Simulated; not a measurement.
# Bi10Cd5, LDA: a self-consistent calculation at fixed positions

Program: an electronic-structure code (development build), plane waves with its own PAW datasets. The cell is a known structure type with other elements put in, at an estimated volume, with no exact symmetry. It was generated, and needn't be a real material.

## Input

Lengths are in Å, energies in eV and positions fractional. Keys for the starting density, mixing and convergence are left out.

```yaml
crystal:
  lattice:
    - [3.91042906, 0.13548509, -0.02414158]
    - [-1.83788104, 3.32001099, 0.04861172]
    - [-2.11069849, 1.40160739, 30.98197292]
  atoms:
    - { symbol: Bi, position: [0.333699, 0.623961, 0.05965] }
    - { symbol: Bi, position: [0.719158, 0.383792, 0.942939] }
    - { symbol: Cd, position: [0.987038, 0.981604, 0.003049] }
    - { symbol: Bi, position: [0.075273, 0.890399, 0.249491] }
    - { symbol: Bi, position: [0.909753, 0.057441, 0.751344] }
    - { symbol: Bi, position: [0.764936, 0.198694, 0.348356] }
    - { symbol: Bi, position: [0.24168, 0.783613, 0.652507] }
    - { symbol: Cd, position: [0.491379, 0.575248, 0.385341] }
    - { symbol: Cd, position: [0.496755, 0.455727, 0.601422] }
    - { symbol: Bi, position: [0.136083, 0.86982, 0.448292] }
    - { symbol: Bi, position: [0.972874, 0.164649, 0.552268] }
    - { symbol: Bi, position: [0.737798, 0.285143, 0.146731] }
    - { symbol: Bi, position: [0.276975, 0.659395, 0.847047] }
    - { symbol: Cd, position: [0.419267, 0.669768, 0.192764] }
    - { symbol: Cd, position: [0.607956, 0.373479, 0.799355] }
kpoints:
  mp_grid: { grid: [5, 5, 1], shift: [0.0, 0.0, 0.5] }
magnetization:
  spin_polarized: false
scf:
  occupations: { method: fermi_dirac }
  lower_state_search: "off"
hamiltonian:
  pseudopotentials: { kind: paw }
  xc: lda
basis:
  ecutwfc: 420
```

## Result

- Free energy: -161438.8238 eV per cell, -10762.5883 eV per atom (its zero depends on the PAW datasets)
- Energy extrapolated to zero smearing: -161438.6577 eV per cell
- Valence electrons: 250
- k-points at the start of the run: 13
- Spin: not polarised

Electrons near each atom are the smooth valence density's integral over a sphere (radii in Å: Bi 1.40, Cd 1.40). The spheres may overlap, only waves up to 11 Å⁻¹ are summed, and the values aren't ionic charges.

| Atom | Electrons |
|---|---|
| Bi 1 | 12.85 |
| Bi 2 | 12.82 |
| Cd 3 | 18.96 |
| Bi 4 | 12.85 |
| Bi 5 | 12.95 |
| Bi 6 | 13.17 |
| Bi 7 | 12.93 |
| Cd 8 | 19.34 |
| Cd 9 | 19.31 |
| Bi 10 | 12.77 |
| Bi 11 | 13.00 |
| Bi 12 | 13.01 |
| Bi 13 | 12.96 |
| Cd 14 | 19.20 |
| Cd 15 | 19.28 |

Long-wave Fourier components of the smooth valence density, as its integral over the cell times exp(-iG·r), in electrons:

| h k l | d, Å | Re | Im |
|---|---|---|---|
| 0 0 1 | 30.950 | 2.13 | -1.13 |
| 0 0 2 | 15.475 | -5.87 | -2.17 |
| 0 0 3 | 10.317 | 0.96 | -3.37 |
| 0 0 4 | 7.737 | -12.3 | -8.10 |
| 0 0 5 | 6.190 | 81.3 | 10.1 |
| 0 0 6 | 5.158 | 4.31 | -1.86 |
| 0 0 7 | 4.421 | -12.4 | -2.53 |
| 0 0 8 | 3.869 | 1.08 | 0.80 |
| 1 0 0 | 3.484 | -15.6 | -1.21 |
| 1 0 -1 | 3.477 | 11.6 | 6.33 |
| 1 0 1 | 3.448 | 3.42 | 11.0 |
| 0 0 9 | 3.439 | -5.96 | -13.3 |
| 1 0 -2 | 3.427 | 34.6 | -4.86 |
| 0 1 1 | 3.378 | 20.2 | -3.80 |

This state isn't known to be the ground state.
